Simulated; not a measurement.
# Ga3Zr, PBE: a self-consistent calculation at fixed positions

Program: an electronic-structure code (development build), plane waves with its own PAW datasets. The cell is a known structure type with other elements put in, then strained and with its atoms displaced. It was generated, and needn't be a real material.

## Input

Lengths are in Å, energies in eV and positions fractional. Keys for the starting density, mixing and convergence are left out.

```yaml
crystal:
  lattice:
    - [4.030272, -0.003572, 0.011585]
    - [-0.003572, 4.021002, -0.007336]
    - [0.011585, -0.007336, 4.035467]
  atoms:
    - { symbol: Ga, position: [0.015156, 0.499089, 0.492801] }
    - { symbol: Ga, position: [0.513523, 0.009647, 0.490099] }
    - { symbol: Ga, position: [0.524053, 0.497803, 0.03085] }
    - { symbol: Zr, position: [0.992315, 0.987715, 0.99837] }
kpoints:
  mp_grid: { grid: [5, 5, 5], shift: [0.5, 0.0, 0.0] }
magnetization:
  spin_polarized: false
scf:
  occupations: { method: fermi_dirac }
  lower_state_search: "off"
hamiltonian:
  pseudopotentials: { kind: paw }
  xc: pbe
basis:
  ecutwfc: 420
```

## Result

- Free energy: -15534.5084 eV per cell, -3883.6271 eV per atom (its zero depends on the PAW datasets)
- Energy extrapolated to zero smearing: -15534.4791 eV per cell
- Valence electrons: 51
- k-points at the start of the run: 63
- Spin: not polarised

Electrons near each atom are the smooth valence density's integral over a sphere (radii in Å: Ga 1.40, Zr 1.40). The spheres may overlap, only waves up to 11 Å⁻¹ are summed, and the values aren't ionic charges.

| Atom | Electrons |
|---|---|
| Ga 1 | 12.15 |
| Ga 2 | 12.15 |
| Ga 3 | 12.19 |
| Zr 4 | 10.16 |

Long-wave Fourier components of the smooth valence density, as its integral over the cell times exp(-iG·r), in electrons:

| h k l | d, Å | Re | Im |
|---|---|---|---|
| 0 0 1 | 4.035 | -2.68 | -3.04 |
| 1 0 0 | 4.030 | -2.42 | 1.86 |
| 0 1 0 | 4.021 | -2.57 | -0.21 |
| 1 0 1 | 2.860 | -2.77 | 3.57 |
| 0 1 -1 | 2.853 | -3.06 | -0.70 |
| 1 -1 0 | 2.849 | -3.38 | -0.49 |
| 1 1 0 | 2.844 | -3.31 | 1.57 |
| 1 0 -1 | 2.844 | -3.32 | -0.20 |
| 0 1 1 | 2.843 | -3.20 | 2.49 |
| 1 -1 1 | 2.335 | 26.9 | -2.94 |
| 1 1 1 | 2.326 | 26.8 | -2.96 |
| 1 1 -1 | 2.323 | 27.0 | -1.73 |
| 1 -1 -1 | 2.320 | 27.1 | -1.73 |
| 0 0 2 | 2.018 | 23.4 | -1.09 |

This state isn't known to be the ground state.
